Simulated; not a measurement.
# NdGe2Hg2, PBE: a self-consistent calculation at fixed positions

Program: an electronic-structure code (development build), plane waves with its own PAW datasets. The cell is a known structure type with other elements put in, then strained and with its atoms displaced. It was generated, and needn't be a real material.

## Input

Lengths are in Å, energies in eV and positions fractional. Keys for the starting density, mixing and convergence are left out.

```yaml
crystal:
  lattice:
    - [0.031706, 4.601382, 0.064959]
    - [4.541276, 0.031706, -0.011782]
    - [2.301516, 2.233707, -5.716428]
  atoms:
    - { symbol: Nd, position: [0.008608, 0.925399, 0.011718] }
    - { symbol: Ge, position: [0.359867, 0.409101, 0.211713] }
    - { symbol: Ge, position: [0.593155, 0.585651, 0.816914] }
    - { symbol: Hg, position: [0.762678, 0.203998, 0.541189] }
    - { symbol: Hg, position: [0.22662, 0.753423, 0.525141] }
kpoints:
  mp_grid: { grid: [4, 4, 3], shift: [0.0, 0.0, 0.0] }
magnetization:
  spin_polarized: false
scf:
  occupations: { method: fermi_dirac }
  lower_state_search: "off"
hamiltonian:
  pseudopotentials: { kind: paw }
  xc: pbe
basis:
  ecutwfc: 420
```

## Result

- Free energy: -43546.8392 eV per cell, -8709.3678 eV per atom (its zero depends on the PAW datasets)
- Energy extrapolated to zero smearing: -43546.4914 eV per cell
- Valence electrons: 82
- k-points at the start of the run: 26
- Spin: not polarised

Electrons near each atom are the smooth valence density's integral over a sphere (radii in Å: Nd 1.40, Ge 1.40, Hg 1.40). The spheres may overlap, only waves up to 11 Å⁻¹ are summed, and the values aren't ionic charges.

| Atom | Electrons |
|---|---|
| Nd 1 | 11.48 |
| Ge 2 | 12.98 |
| Ge 3 | 13.02 |
| Hg 4 | 18.63 |
| Hg 5 | 18.60 |

Long-wave Fourier components of the smooth valence density, as its integral over the cell times exp(-iG·r), in electrons:

| h k l | d, Å | Re | Im |
|---|---|---|---|
| 0 0 1 | 5.741 | -15.0 | 5.64 |
| 1 0 0 | 4.313 | -4.06 | -2.92 |
| 0 1 1 | 4.231 | -12.4 | 5.12 |
| 1 0 1 | 4.228 | -15.8 | -1.43 |
| 0 1 0 | 4.215 | -6.47 | 4.47 |
| 1 1 1 | 3.254 | 0.25 | 5.02 |
| 1 -1 0 | 3.209 | 0.29 | 1.56 |
| 1 0 -1 | 2.984 | 12.3 | 1.49 |
| 0 1 2 | 2.934 | 13.9 | 0.61 |
| 0 1 -1 | 2.919 | 4.90 | 2.06 |
| 1 0 2 | 2.902 | 14.2 | -3.31 |
| 0 0 2 | 2.871 | 13.4 | -7.95 |
| 1 1 0 | 2.851 | 34.4 | 7.33 |
| 1 -1 -1 | 2.830 | 31.2 | 0.47 |

This state isn't known to be the ground state.
